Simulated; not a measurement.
# F9Co3Cs3, PBE: a self-consistent calculation at fixed positions

Program: an electronic-structure code (development build), plane waves with its own PAW datasets. The cell matches entry 1527098 of the Crystallography Open Database, at 1.002 times its volume per atom.

## Input

Lengths are in Å, energies in eV and positions fractional. Keys for the starting density, mixing and convergence are left out.

```yaml
crystal:
  lattice:
    - [3.099227, 5.368018, 0.0]
    - [-3.099227, 5.368018, 0.0]
    - [-3.099227, 1.789336, 7.54209]
  atoms:
    - { symbol: F, position: [0.7036, 0.0188, 0.6848] }
    - { symbol: F, position: [0.2776, 0.0188, 0.6848] }
    - { symbol: F, position: [0.7036, 0.5928, 0.6848] }
    - { symbol: F, position: [0.7224, 0.9812, 0.3152] }
    - { symbol: F, position: [0.2964, 0.9812, 0.3152] }
    - { symbol: F, position: [0.2964, 0.4072, 0.3152] }
    - { symbol: Co, position: [0.5, 0.0, 0.5] }
    - { symbol: Cs, position: [0.0, 0.0, 0.0] }
    - { symbol: F, position: [0.5, 0.5, 1.0] }
    - { symbol: F, position: [0.0, 0.5, 1.0] }
    - { symbol: F, position: [0.5, 0.0, 1.0] }
    - { symbol: Co, position: [0.3776, 0.2448, 0.1328] }
    - { symbol: Co, position: [0.6224, 0.7552, 0.8672] }
    - { symbol: Cs, position: [0.2192, 0.5616, 0.6576] }
    - { symbol: Cs, position: [0.7808, 0.4384, 0.3424] }
kpoints:
  mp_grid: { grid: [4, 4, 3], shift: [0.0, 0.0, 0.0] }
magnetization:
  spin_polarized: false
scf:
  occupations: { method: fermi_dirac }
  lower_state_search: "off"
hamiltonian:
  pseudopotentials: { kind: paw }
  xc: pbe
basis:
  ecutwfc: 420
```

## Result

- Free energy: -39670.2854 eV per cell, -2644.6857 eV per atom (its zero depends on the PAW datasets)
- Energy extrapolated to zero smearing: -39670.0272 eV per cell
- Valence electrons: 141
- k-points at the start of the run: 17
- Spin: not polarised

Electrons near each atom are the smooth valence density's integral over a sphere (radii in Å: F 0.96, Co 1.39, Cs 1.40). The spheres may overlap, only waves up to 11 Å⁻¹ are summed, and the values aren't ionic charges.

| Atom | Electrons |
|---|---|
| F 1 | 6.68 |
| F 2 | 6.68 |
| F 3 | 6.68 |
| F 4 | 6.68 |
| F 5 | 6.68 |
| F 6 | 6.68 |
| Co 7 | 16.52 |
| Cs 8 | 6.73 |
| F 9 | 6.69 |
| F 10 | 6.69 |
| F 11 | 6.69 |
| Co 12 | 16.55 |
| Co 13 | 16.55 |
| Cs 14 | 6.72 |
| Cs 15 | 6.72 |

Long-wave Fourier components of the smooth valence density, as its integral over the cell times exp(-iG·r), in electrons:

| h k l | d, Å | Re | Im |
|---|---|---|---|
| 0 0 1 | 7.542 | 8.94 | 0.00 |
| 0 1 1 | 5.223 | -44.5 | 0.00 |
| 1 0 0 | 5.223 | -44.5 | 0.00 |
| 1 1 0 | 5.223 | -44.5 | 0.00 |
| 0 1 0 | 4.850 | 19.3 | 0.00 |
| 1 0 -1 | 4.850 | 19.3 | 0.00 |
| 1 1 1 | 4.850 | 19.3 | 0.00 |
| 1 1 -1 | 3.894 | -15.6 | 0.00 |
| 1 0 1 | 3.894 | -15.6 | 0.00 |
| 0 1 2 | 3.894 | -15.6 | 0.00 |
| 0 0 2 | 3.771 | 5.27 | 0.00 |
| 0 1 -1 | 3.460 | 9.33 | 0.00 |
| 1 0 -2 | 3.460 | 9.33 | 0.00 |
| 1 1 2 | 3.460 | 9.33 | 0.00 |

This state isn't known to be the ground state.
